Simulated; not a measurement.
# Fe2Si4F4, r2SCAN: a self-consistent calculation at fixed positions

Program: an electronic-structure code (development build), plane waves with its own PAW datasets. The cell is a known structure type with other elements put in, at an estimated volume. It was generated, and needn't be a real material.

## Input

Lengths are in Å, energies in eV and positions fractional. Keys for the starting density, mixing and convergence are left out.

```yaml
crystal:
  lattice:
    - [0.0, 3.60409251, 0.0]
    - [4.54988262, -1.80204576, 0.0]
    - [-0.42100382, 1.80204576, -7.58865485]
  atoms:
    - { symbol: Fe, position: [0.2715, 0.9142, 0.3712] }
    - { symbol: Fe, position: [0.7285, 0.0858, 0.6288] }
    - { symbol: Si, position: [0.3537, 0.2705, 0.5631] }
    - { symbol: Si, position: [0.6463, 0.7295, 0.4369] }
    - { symbol: Si, position: [0.4951, 0.867, 0.8768] }
    - { symbol: Si, position: [0.5049, 0.133, 0.1232] }
    - { symbol: F, position: [0.99902, 0.67164, 0.6736] }
    - { symbol: F, position: [0.00098, 0.32836, 0.3264] }
    - { symbol: F, position: [0.18866, 0.26872, 0.8914] }
    - { symbol: F, position: [0.81134, 0.73128, 0.1086] }
kpoints:
  mp_grid: { grid: [6, 4, 3], shift: [0.0, 0.0, 0.5] }
magnetization:
  spin_polarized: false
scf:
  occupations: { method: fermi_dirac, width: 0.0718 }
  lower_state_search: "off"
hamiltonian:
  pseudopotentials: { kind: paw }
  xc: r2scan
basis:
  ecutwfc: 500
```

## Result

- Free energy: -14755.3116 eV per cell, -1475.5312 eV per atom (its zero depends on the PAW datasets)
- Energy extrapolated to zero smearing: -14755.2497 eV per cell
- Valence electrons: 76
- k-points at the start of the run: 38
- Spin: not polarised

Electrons near each atom are the smooth valence density's integral over a sphere (radii in Å: Fe 1.40, Si 1.40, F 0.96). The spheres may overlap, only waves up to 11 Å⁻¹ are summed, and the values aren't ionic charges.

| Atom | Electrons |
|---|---|
| Fe 1 | 16.57 |
| Fe 2 | 16.57 |
| Si 3 | 4.23 |
| Si 4 | 4.23 |
| Si 5 | 3.19 |
| Si 6 | 3.19 |
| F 7 | 6.66 |
| F 8 | 6.66 |
| F 9 | 6.63 |
| F 10 | 6.63 |

Long-wave Fourier components of the smooth valence density, as its integral over the cell times exp(-iG·r), in electrons:

| h k l | d, Å | Re | Im |
|---|---|---|---|
| 0 0 1 | 7.589 | -18.0 | 0.00 |
| 0 1 0 | 4.543 | 18.5 | 0.00 |
| 0 1 -1 | 3.997 | -19.4 | 0.00 |
| 0 1 1 | 3.806 | -4.51 | 0.00 |
| 0 0 2 | 3.794 | -2.87 | 0.00 |
| 1 0 0 | 3.286 | 8.14 | 0.00 |
| 1 -1 1 | 3.286 | 8.14 | 0.00 |
| 1 0 1 | 3.257 | -9.91 | 0.00 |
| 1 -1 0 | 3.257 | -9.91 | 0.00 |
| 0 1 -2 | 2.995 | -2.32 | 0.00 |
| 0 1 2 | 2.836 | 5.85 | 0.00 |
| 1 0 -1 | 2.820 | 9.44 | 0.00 |
| 1 -1 2 | 2.820 | 9.44 | 0.00 |
| 1 0 2 | 2.767 | 24.4 | 0.00 |

This state isn't known to be the ground state.
